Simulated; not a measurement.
# Se4Li2Nb2, a composed functional: a self-consistent calculation at fixed positions

Program: an electronic-structure code (development build), plane waves with its own PAW datasets. The cell is a known structure type with other elements put in, then strained and with its atoms displaced. It was generated, and needn't be a real material.

## Input

Lengths are in Å, energies in eV and positions fractional. Keys for the starting density, mixing and convergence are left out.

```yaml
crystal:
  lattice:
    - [1.739193, 3.02166, 0.002657]
    - [-1.723166, 3.012407, 0.007103]
    - [-0.017219, 0.021824, 13.490482]
  atoms:
    - { symbol: Se, position: [0.290127, 0.36581, 0.131065] }
    - { symbol: Se, position: [0.656577, 0.662811, 0.623125] }
    - { symbol: Se, position: [0.324091, 0.33962, 0.374641] }
    - { symbol: Se, position: [0.653596, 0.667655, 0.870643] }
    - { symbol: Li, position: [0.024022, 0.999816, 0.999371] }
    - { symbol: Li, position: [0.983435, 0.037972, 0.499962] }
    - { symbol: Nb, position: [0.978106, 0.042968, 0.248934] }
    - { symbol: Nb, position: [0.970888, 0.003719, 0.74957] }
kpoints:
  mp_grid: { grid: [6, 6, 2], shift: [0.5, 0.0, 0.0] }
magnetization:
  spin_polarized: false
scf:
  occupations: { method: fermi_dirac }
  lower_state_search: "off"
hamiltonian:
  pseudopotentials: { kind: paw }
  xc: { exchange: r2scan, correlation: pbesol }
basis:
  ecutwfc: 500
```

## Result

- Free energy: -31498.9199 eV per cell, -3937.3650 eV per atom (its zero depends on the PAW datasets)
- Energy extrapolated to zero smearing: -31498.9194 eV per cell
- Valence electrons: 96
- k-points at the start of the run: 36
- Spin: not polarised

Electrons near each atom are the smooth valence density's integral over a sphere (radii in Å: Se 1.40, Li 1.40, Nb 1.40). The spheres may overlap, only waves up to 11 Å⁻¹ are summed, and the values aren't ionic charges.

| Atom | Electrons |
|---|---|
| Se 1 | 15.39 |
| Se 2 | 15.30 |
| Se 3 | 15.30 |
| Se 4 | 15.35 |
| Li 5 | 2.78 |
| Li 6 | 2.89 |
| Nb 7 | 11.44 |
| Nb 8 | 11.40 |

Long-wave Fourier components of the smooth valence density, as its integral over the cell times exp(-iG·r), in electrons:

| h k l | d, Å | Re | Im |
|---|---|---|---|
| 0 0 1 | 13.490 | -0.80 | -0.26 |
| 0 0 2 | 6.745 | -18.9 | -0.16 |
| 0 0 3 | 4.497 | -2.15 | 0.74 |
| 0 0 4 | 3.373 | -27.6 | 0.16 |
| 1 1 0 | 3.017 | -4.09 | -1.68 |
| 1 0 0 | 3.010 | -2.93 | -0.21 |
| 0 1 0 | 2.996 | -7.35 | -0.97 |
| 1 1 1 | 2.946 | 25.0 | 1.61 |
| 1 1 -1 | 2.942 | -25.2 | -1.92 |
| 1 0 -1 | 2.938 | 29.1 | 2.17 |
| 1 0 1 | 2.937 | -25.8 | -4.37 |
| 0 1 1 | 2.927 | -27.5 | 3.01 |
| 0 1 -1 | 2.922 | 26.7 | -0.51 |
| 1 1 2 | 2.757 | -8.33 | -0.87 |

This state isn't known to be the ground state.
